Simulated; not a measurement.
# Be8Fe4, PBE: a self-consistent calculation at fixed positions

Program: an electronic-structure code (development build), plane waves with its own PAW datasets. The cell matches entry 7221338 of the Crystallography Open Database, at 0.987 times its volume per atom.

## Input

Lengths are in Å, energies in eV and positions fractional. Keys for the starting density, mixing and convergence are left out.

```yaml
crystal:
  lattice:
    - [4.203904, 0.0, 0.0]
    - [-2.101952, 3.640692, 0.0]
    - [0.0, 0.0, 6.839907]
  atoms:
    - { symbol: Be, position: [0.83031, 0.66062, 0.25] }
    - { symbol: Be, position: [0.16969, 0.83031, 0.75] }
    - { symbol: Be, position: [0.33938, 0.16969, 0.25] }
    - { symbol: Be, position: [0.16969, 0.33938, 0.75] }
    - { symbol: Be, position: [0.83031, 0.16969, 0.25] }
    - { symbol: Be, position: [0.66062, 0.83031, 0.75] }
    - { symbol: Be, position: [0.0, 0.0, 0.0] }
    - { symbol: Be, position: [0.0, 0.0, 0.5] }
    - { symbol: Fe, position: [0.3333, 0.6667, 0.06161] }
    - { symbol: Fe, position: [0.6666, 0.3333, 0.56161] }
    - { symbol: Fe, position: [0.3333, 0.6667, 0.43839] }
    - { symbol: Fe, position: [0.6667, 0.3334, 0.93839] }
kpoints:
  mp_grid: { grid: [5, 5, 3], shift: [0.0, 0.0, 0.5] }
magnetization:
  spin_polarized: false
scf:
  occupations: { method: fermi_dirac }
  lower_state_search: "off"
hamiltonian:
  pseudopotentials: { kind: paw }
  xc: pbe
basis:
  ecutwfc: 420
```

## Result

- Free energy: -18666.3440 eV per cell, -1555.5287 eV per atom (its zero depends on the PAW datasets)
- Energy extrapolated to zero smearing: -18666.1162 eV per cell
- Valence electrons: 80
- k-points at the start of the run: 24
- Spin: not polarised

Electrons near each atom are the smooth valence density's integral over a sphere (radii in Å: Be 1.31, Fe 1.40). The spheres may overlap, only waves up to 11 Å⁻¹ are summed, and the values aren't ionic charges.

| Atom | Electrons |
|---|---|
| Be 1 | 2.60 |
| Be 2 | 2.60 |
| Be 3 | 2.60 |
| Be 4 | 2.60 |
| Be 5 | 2.60 |
| Be 6 | 2.60 |
| Be 7 | 2.55 |
| Be 8 | 2.55 |
| Fe 9 | 16.00 |
| Fe 10 | 16.00 |
| Fe 11 | 16.00 |
| Fe 12 | 16.00 |

Long-wave Fourier components of the smooth valence density, as its integral over the cell times exp(-iG·r), in electrons:

| h k l | d, Å | Re | Im |
|---|---|---|---|
| 1 0 0 | 3.641 | -22.5 | 0.00 |
| 0 1 0 | 3.641 | -22.5 | 0.00 |
| 1 -1 0 | 3.641 | -22.5 | -0.01 |
| 0 0 2 | 3.420 | 31.7 | 0.00 |
| 1 0 1 | 3.214 | -14.2 | 0.00 |
| 1 0 -1 | 3.214 | 14.2 | 0.01 |
| 0 1 1 | 3.214 | 14.2 | 0.00 |
| 0 1 -1 | 3.214 | -14.2 | 0.01 |
| 1 -1 1 | 3.214 | 14.2 | 0.00 |
| 1 -1 -1 | 3.214 | -14.2 | 0.00 |
| 1 0 2 | 2.493 | -14.1 | 0.00 |
| 1 0 -2 | 2.493 | -14.1 | -0.01 |
| 0 1 2 | 2.493 | -14.1 | 0.00 |
| 0 1 -2 | 2.493 | -14.1 | 0.01 |

This state isn't known to be the ground state.
